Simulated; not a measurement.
# Ba2Na2O6B2, a composed functional: a self-consistent calculation at fixed positions

Program: an electronic-structure code (development build), plane waves with its own PAW datasets. The cell is strained, with displaced atoms. It was generated, and needn't be a real material.

## Input

Lengths are in Å, energies in eV and positions fractional. Keys for the starting density, mixing and convergence are left out.

```yaml
crystal:
  lattice:
    - [4.627507, 2.687692, 0.004691]
    - [4.627456, -2.687604, -0.003062]
    - [0.919161, -0.008509, -6.001649]
  atoms:
    - { symbol: Ba, position: [0.683714, 0.640906, 0.241087] }
    - { symbol: Ba, position: [0.324104, 0.315794, 0.759963] }
    - { symbol: Na, position: [0.982394, 0.015516, 0.001694] }
    - { symbol: Na, position: [0.982077, 0.025582, 0.525276] }
    - { symbol: O, position: [0.80982, 0.806277, 0.82231] }
    - { symbol: O, position: [0.209307, 0.210616, 0.197768] }
    - { symbol: O, position: [0.816203, 0.413324, 0.699535] }
    - { symbol: O, position: [0.593949, 0.174459, 0.302945] }
    - { symbol: O, position: [0.200774, 0.610654, 0.296582] }
    - { symbol: O, position: [0.387735, 0.800227, 0.725536] }
    - { symbol: B, position: [0.710994, 0.662441, 0.72631] }
    - { symbol: B, position: [0.323511, 0.343943, 0.265095] }
kpoints:
  mp_grid: { grid: [4, 4, 3], shift: [0.0, 0.5, 0.0] }
magnetization:
  spin_polarized: false
scf:
  occupations: { method: gaussian, width: 0.0162 }
  lower_state_search: "off"
hamiltonian:
  pseudopotentials: { kind: paw }
  xc:
    exchange: { pbe: { weight: 1.0, kappa: 0.636, mu: 0.2509 } }
    correlation: pbesol
basis:
  ecutwfc: 420
```

## Result

- Free energy: -18697.1505 eV per cell, -1558.0959 eV per atom (its zero depends on the PAW datasets)
- Energy extrapolated to zero smearing: -18697.1505 eV per cell
- Valence electrons: 80
- k-points at the start of the run: 24
- Spin: not polarised

Electrons near each atom are the smooth valence density's integral over a sphere (radii in Å: Ba 1.40, Na 1.40, O 0.95, B 1.15). The spheres may overlap, only waves up to 11 Å⁻¹ are summed, and the values aren't ionic charges.

| Atom | Electrons |
|---|---|
| Ba 1 | 7.45 |
| Ba 2 | 7.47 |
| Na 3 | 8.46 |
| Na 4 | 8.56 |
| O 5 | 5.92 |
| O 6 | 5.99 |
| O 7 | 6.09 |
| O 8 | 5.95 |
| O 9 | 5.98 |
| O 10 | 5.77 |
| B 11 | 6.11 |
| B 12 | 6.82 |

Long-wave Fourier components of the smooth valence density, as its integral over the cell times exp(-iG·r), in electrons:

| h k l | d, Å | Re | Im |
|---|---|---|---|
| 0 0 1 | 6.002 | -1.47 | 1.06 |
| 1 0 0 | 4.635 | 7.27 | 0.94 |
| 0 1 0 | 4.634 | 5.47 | -1.90 |
| 1 1 0 | 4.574 | 3.08 | 0.33 |
| 1 1 1 | 3.936 | 3.30 | 1.23 |
| 0 1 1 | 3.817 | -3.98 | 3.12 |
| 1 0 1 | 3.808 | -4.13 | 2.15 |
| 1 0 -1 | 3.544 | 8.61 | -2.33 |
| 0 1 -1 | 3.535 | 9.63 | -0.08 |
| 1 1 -1 | 3.399 | -12.5 | -0.47 |
| 0 0 2 | 3.001 | -18.5 | -0.22 |
| 1 1 2 | 2.704 | 4.78 | -1.57 |
| 1 -1 0 | 2.688 | 13.7 | 1.91 |
| 2 1 0 | 2.653 | 14.7 | -0.42 |

This state isn't known to be the ground state.
